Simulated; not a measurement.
# SrN2Cr, r2SCAN0: a self-consistent calculation at fixed positions

Program: an electronic-structure code (development build), plane waves with its own PAW datasets. The cell is a known structure type with other elements put in, then strained and with its atoms displaced. It was generated, and needn't be a real material.

## Input

Lengths are in Å, energies in eV and positions fractional. Keys for the starting density, mixing and convergence are left out.

```yaml
crystal:
  lattice:
    - [3.07275, 0.008829, 0.005784]
    - [-1.528728, 2.668025, 0.023946]
    - [-1.522494, 0.947111, 5.783541]
  atoms:
    - { symbol: Sr, position: [0.973299, 0.99206, 0.037021] }
    - { symbol: "N", position: [0.26909, 0.810976, 0.677937] }
    - { symbol: "N", position: [0.77726, 0.220535, 0.350577] }
    - { symbol: Cr, position: [0.511744, 0.534491, 0.525657], spin: 2.1 }
  symmetry: { detect: false, time_reversal: true }
kpoints:
  mp_grid: { grid: [4, 4, 2], shift: [0, 0, 0] }
magnetization:
  spin_polarized: true
scf:
  occupations: { method: fermi_dirac }
hamiltonian:
  pseudopotentials: { kind: paw }
  xc: r2scan0
basis:
  ecutwfc: 500
```

## Result

- Free energy: -7705.9479 eV per cell, -1926.4870 eV per atom (its zero depends on the PAW datasets)
- Energy extrapolated to zero smearing: -7705.9477 eV per cell
- Valence electrons: 34
- k-points at the start of the run: 20
- Spin: collinear
- Total spin moment of the cell: about 2.0 μB

Electrons near each atom are the smooth valence density's integral over a sphere (radii in Å: Sr 1.40, N 1.02, Cr 1.40). The spheres may overlap, only waves up to 11 Å⁻¹ are summed, and the values aren't ionic charges. The spin moments are the program's own, from other spheres that don't overlap.

| Atom | Electrons | Spin moment, μB |
|---|---|---|
| Sr 1 | 8.30 | 0.01 |
| N 2 | 5.00 | -0.14 |
| N 3 | 4.99 | -0.12 |
| Cr 4 | 14.24 | 1.83 |

Long-wave Fourier components of the smooth valence density, as its integral over the cell times exp(-iG·r), in electrons:

| h k l | d, Å | Re | Im |
|---|---|---|---|
| 0 0 1 | 5.777 | -9.33 | 0.58 |
| 0 0 2 | 2.888 | 9.13 | -4.23 |
| 1 0 0 | 2.645 | -4.36 | 1.29 |
| 0 1 0 | 2.633 | -2.58 | 1.83 |
| 1 -1 -1 | 2.629 | -2.93 | -1.16 |
| 0 1 1 | 2.568 | 5.60 | -2.65 |
| 1 0 -1 | 2.542 | 6.36 | 2.47 |
| 1 -1 0 | 2.535 | 6.08 | 1.89 |
| 1 0 1 | 2.287 | 14.6 | -2.95 |
| 1 -1 -2 | 2.272 | 13.0 | 5.50 |
| 0 1 -1 | 2.254 | 13.9 | 0.34 |
| 0 1 2 | 2.138 | -0.37 | 1.67 |
| 1 -1 1 | 2.102 | -1.02 | -0.63 |
| 1 0 -2 | 2.102 | -0.68 | -0.06 |

This state isn't known to be the ground state. A hybrid can settle in a wrong state on a partly filled d or f shell, so these values are doubtful.
